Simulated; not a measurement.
# Se4HgIn2, PBE: a self-consistent calculation at fixed positions

Program: an electronic-structure code (development build), plane waves with its own PAW datasets. The cell is strained, with displaced atoms. It was generated, and needn't be a real material.

## Input

Lengths are in Å, energies in eV and positions fractional. Keys for the starting density, mixing and convergence are left out.

```yaml
crystal:
  lattice:
    - [0.025631, 5.943465, 0.084767]
    - [5.611772, 0.025631, -0.019454]
    - [2.838614, 2.897781, -6.033528]
  atoms:
    - { symbol: Se, position: [0.348575, 0.376674, 0.75867] }
    - { symbol: Se, position: [0.580205, 0.06012, 0.286383] }
    - { symbol: Se, position: [0.903828, 0.910813, 0.706133] }
    - { symbol: Se, position: [0.159196, 0.618876, 0.262643] }
    - { symbol: Hg, position: [0.025916, 0.970534, 0.023074] }
    - { symbol: In, position: [0.790314, 0.243992, 0.47763] }
    - { symbol: In, position: [0.483104, 0.469293, 0.013943] }
kpoints:
  mp_grid: { grid: [4, 4, 3], shift: [0.5, 0.0, 0.5] }
magnetization:
  spin_polarized: false
scf:
  occupations: { method: fermi_dirac }
  lower_state_search: "off"
hamiltonian:
  pseudopotentials: { kind: paw }
  xc: pbe
basis:
  ecutwfc: 420
```

## Result

- Free energy: -46887.0558 eV per cell, -6698.1508 eV per atom (its zero depends on the PAW datasets)
- Energy extrapolated to zero smearing: -46887.0554 eV per cell
- Valence electrons: 110
- k-points at the start of the run: 24
- Spin: not polarised

Electrons near each atom are the smooth valence density's integral over a sphere (radii in Å: Se 1.40, Hg 1.40, In 1.40). The spheres may overlap, only waves up to 11 Å⁻¹ are summed, and the values aren't ionic charges.

| Atom | Electrons |
|---|---|
| Se 1 | 15.05 |
| Se 2 | 14.95 |
| Se 3 | 15.13 |
| Se 4 | 15.19 |
| Hg 5 | 18.68 |
| In 6 | 11.63 |
| In 7 | 11.51 |

Long-wave Fourier components of the smooth valence density, as the integral over the cell of the density times exp(-iG·r), in electrons:

| h k l | d, Å | Re | Im |
|---|---|---|---|
| 0 0 1 | 6.064 | 9.86 | -5.05 |
| 1 0 0 | 5.397 | 7.59 | -2.13 |
| 1 0 1 | 5.276 | 1.60 | -11.7 |
| 0 1 1 | 5.106 | 5.65 | 6.60 |
| 0 1 0 | 5.079 | 11.2 | -7.27 |
| 1 1 1 | 4.098 | 13.3 | 3.62 |
| 1 -1 0 | 4.061 | 14.8 | 4.31 |
| 1 1 0 | 3.419 | 27.3 | 44.3 |
| 1 -1 -1 | 3.413 | 28.5 | -52.4 |
| 1 0 -1 | 3.388 | 2.38 | -18.4 |
| 1 1 2 | 3.373 | 30.6 | -47.8 |
| 1 -1 1 | 3.337 | 30.8 | 35.4 |
| 1 0 2 | 3.299 | 8.81 | 1.77 |
| 0 1 2 | 3.291 | 11.2 | -12.9 |

This state isn't known to be the ground state.
